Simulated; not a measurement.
# Ga2B2O6, a composed functional: a self-consistent calculation at fixed positions

Program: an electronic-structure code (development build), plane waves with its own PAW datasets. The cell is strained, with displaced atoms. It was generated, and needn't be a real material.

## Input

Lengths are in Å, energies in eV and positions fractional. Keys for the starting density, mixing and convergence are left out.

```yaml
crystal:
  lattice:
    - [2.319816, 3.99067, -0.083054]
    - [-2.328022, 3.995408, -0.074436]
    - [-0.006184, -2.756131, 4.782022]
  atoms:
    - { symbol: Ga, position: [0.983938, 0.026357, 0.024828] }
    - { symbol: Ga, position: [0.478717, 0.528479, 0.510788] }
    - { symbol: B, position: [0.283282, 0.259706, 0.750252] }
    - { symbol: B, position: [0.747252, 0.742849, 0.262009] }
    - { symbol: O, position: [0.498364, 0.29235, 0.731523] }
    - { symbol: O, position: [0.967551, 0.575785, 0.783238] }
    - { symbol: O, position: [0.28036, 0.917525, 0.77487] }
    - { symbol: O, position: [0.494782, 0.718654, 0.28317] }
    - { symbol: O, position: [0.040346, 0.436396, 0.241151] }
    - { symbol: O, position: [0.758111, 0.03814, 0.253041] }
kpoints:
  mp_grid: { grid: [5, 5, 4], shift: [0.0, 0.5, 0.5] }
magnetization:
  spin_polarized: false
scf:
  occupations: { method: gaussian, width: 0.0608 }
  lower_state_search: "off"
hamiltonian:
  pseudopotentials: { kind: paw }
  xc: { exchange: r2scan, correlation: pbe }
basis:
  ecutwfc: 500
```

## Result

- Free energy: -11308.9780 eV per cell, -1130.8978 eV per atom (its zero depends on the PAW datasets)
- Energy extrapolated to zero smearing: -11308.9780 eV per cell
- Valence electrons: 68
- k-points at the start of the run: 50
- Spin: not polarised

Electrons near each atom are the smooth valence density's integral over a sphere (radii in Å: Ga 1.40, B 1.15, O 0.95). The spheres may overlap, only waves up to 11 Å⁻¹ are summed, and the values aren't ionic charges.

| Atom | Electrons |
|---|---|
| Ga 1 | 12.71 |
| Ga 2 | 12.92 |
| B 3 | 5.51 |
| B 4 | 5.52 |
| O 5 | 6.22 |
| O 6 | 5.89 |
| O 7 | 5.81 |
| O 8 | 6.06 |
| O 9 | 6.02 |
| O 10 | 5.93 |

Long-wave Fourier components of the smooth valence density, as its integral over the cell times exp(-iG·r), in electrons:

| h k l | d, Å | Re | Im |
|---|---|---|---|
| 0 0 1 | 4.727 | 0.17 | -0.98 |
| 1 1 -1 | 3.882 | 1.29 | 0.00 |
| 0 1 0 | 3.851 | -2.37 | 1.95 |
| 1 0 0 | 3.838 | -1.26 | -0.69 |
| 1 0 -1 | 3.527 | 11.2 | 5.12 |
| 0 1 -1 | 3.522 | 14.4 | -0.25 |
| 1 1 0 | 3.420 | 12.0 | -0.14 |
| 1 1 -2 | 2.704 | 18.7 | 2.46 |
| 0 1 1 | 2.637 | 19.1 | -5.07 |
| 1 0 1 | 2.627 | 26.9 | -1.84 |
| 0 0 2 | 2.363 | -7.92 | -0.34 |
| 1 0 -2 | 2.342 | 0.00 | 0.98 |
| 0 1 -2 | 2.336 | 5.20 | 0.65 |
| 1 -1 0 | 2.324 | 8.97 | 5.17 |

This state isn't known to be the ground state.
